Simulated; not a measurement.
# Cl10Li2Tm4, PBE: a self-consistent calculation at fixed positions

Program: an electronic-structure code (development build), plane waves with its own PAW datasets. The cell is disordered. It was generated, and needn't be a real material.

## Input

Lengths are in Å, energies in eV and positions fractional. Keys for the starting density, mixing and convergence are left out.

```yaml
crystal:
  lattice:
    - [6.50935, -0.620818, 0.596274]
    - [0.839746, 8.50134, 0.892417]
    - [1.505272, -0.778489, 6.972272]
  atoms:
    - { symbol: Cl, position: [0.42149, 0.314767, 0.288125] }
    - { symbol: Cl, position: [0.628665, 0.713825, 0.743692] }
    - { symbol: Cl, position: [0.590801, 0.485584, 0.470125] }
    - { symbol: Cl, position: [0.037784, 0.315854, 0.304758] }
    - { symbol: Cl, position: [0.803278, 0.302011, 0.076184] }
    - { symbol: Cl, position: [0.401671, 0.043109, 0.179181] }
    - { symbol: Cl, position: [0.508789, 0.589187, 0.136532] }
    - { symbol: Cl, position: [0.090018, 0.103219, 0.055727] }
    - { symbol: Cl, position: [0.799782, 0.898863, 0.053386] }
    - { symbol: Cl, position: [0.876652, 0.676522, 0.366664] }
    - { symbol: Li, position: [0.07647, 0.186515, 0.702601] }
    - { symbol: Li, position: [0.915558, 0.480939, 0.6332] }
    - { symbol: Tm, position: [0.314601, 0.792593, 0.500717] }
    - { symbol: Tm, position: [0.123107, 0.582444, 0.963822] }
    - { symbol: Tm, position: [0.805403, 0.01041, 0.459783] }
    - { symbol: Tm, position: [0.501097, 0.26738, 0.828287] }
kpoints:
  mp_grid: { grid: [3, 2, 3], shift: [0.0, 0.0, 0.5] }
magnetization:
  spin_polarized: false
scf:
  occupations: { method: fermi_dirac }
  lower_state_search: "off"
hamiltonian:
  pseudopotentials: { kind: paw }
  xc: pbe
basis:
  ecutwfc: 420
```

## Result

- Free energy: -62857.2729 eV per cell, -3928.5796 eV per atom (its zero depends on the PAW datasets)
- Energy extrapolated to zero smearing: -62856.4045 eV per cell
- Valence electrons: 168
- k-points at the start of the run: 10
- Spin: not polarised

Electrons near each atom are the smooth valence density's integral over a sphere (radii in Å: Cl 1.28, Li 1.40, Tm 1.40). The spheres may overlap, only waves up to 11 Å⁻¹ are summed, and the values aren't ionic charges.

| Atom | Electrons |
|---|---|
| Cl 1 | 6.20 |
| Cl 2 | 6.20 |
| Cl 3 | 6.25 |
| Cl 4 | 6.26 |
| Cl 5 | 6.23 |
| Cl 6 | 6.20 |
| Cl 7 | 6.21 |
| Cl 8 | 6.28 |
| Cl 9 | 6.17 |
| Cl 10 | 6.27 |
| Li 11 | 2.42 |
| Li 12 | 2.53 |
| Tm 13 | 20.72 |
| Tm 14 | 20.71 |
| Tm 15 | 20.73 |
| Tm 16 | 20.76 |

Long-wave Fourier components of the smooth valence density, as its integral over the cell times exp(-iG·r), in electrons:

| h k l | d, Å | Re | Im |
|---|---|---|---|
| 0 1 0 | 8.588 | -2.37 | 1.10 |
| 0 0 1 | 6.830 | -3.37 | -6.33 |
| 1 0 0 | 6.250 | -9.00 | -0.89 |
| 1 0 1 | 5.531 | 11.2 | -26.3 |
| 0 1 1 | 5.373 | -22.2 | -29.3 |
| 0 1 -1 | 5.318 | -29.5 | -11.1 |
| 1 1 0 | 5.075 | 14.5 | 27.4 |
| 1 -1 0 | 5.032 | -10.9 | 5.97 |
| 1 1 1 | 4.686 | -32.8 | 19.3 |
| 1 -1 1 | 4.616 | 11.0 | -21.0 |
| 0 2 0 | 4.294 | -9.71 | -7.94 |
| 1 0 -1 | 4.036 | 2.70 | 0.91 |
| 1 -1 -1 | 3.653 | -15.0 | -10.0 |
| 0 2 1 | 3.653 | 1.74 | -39.1 |

This state isn't known to be the ground state.
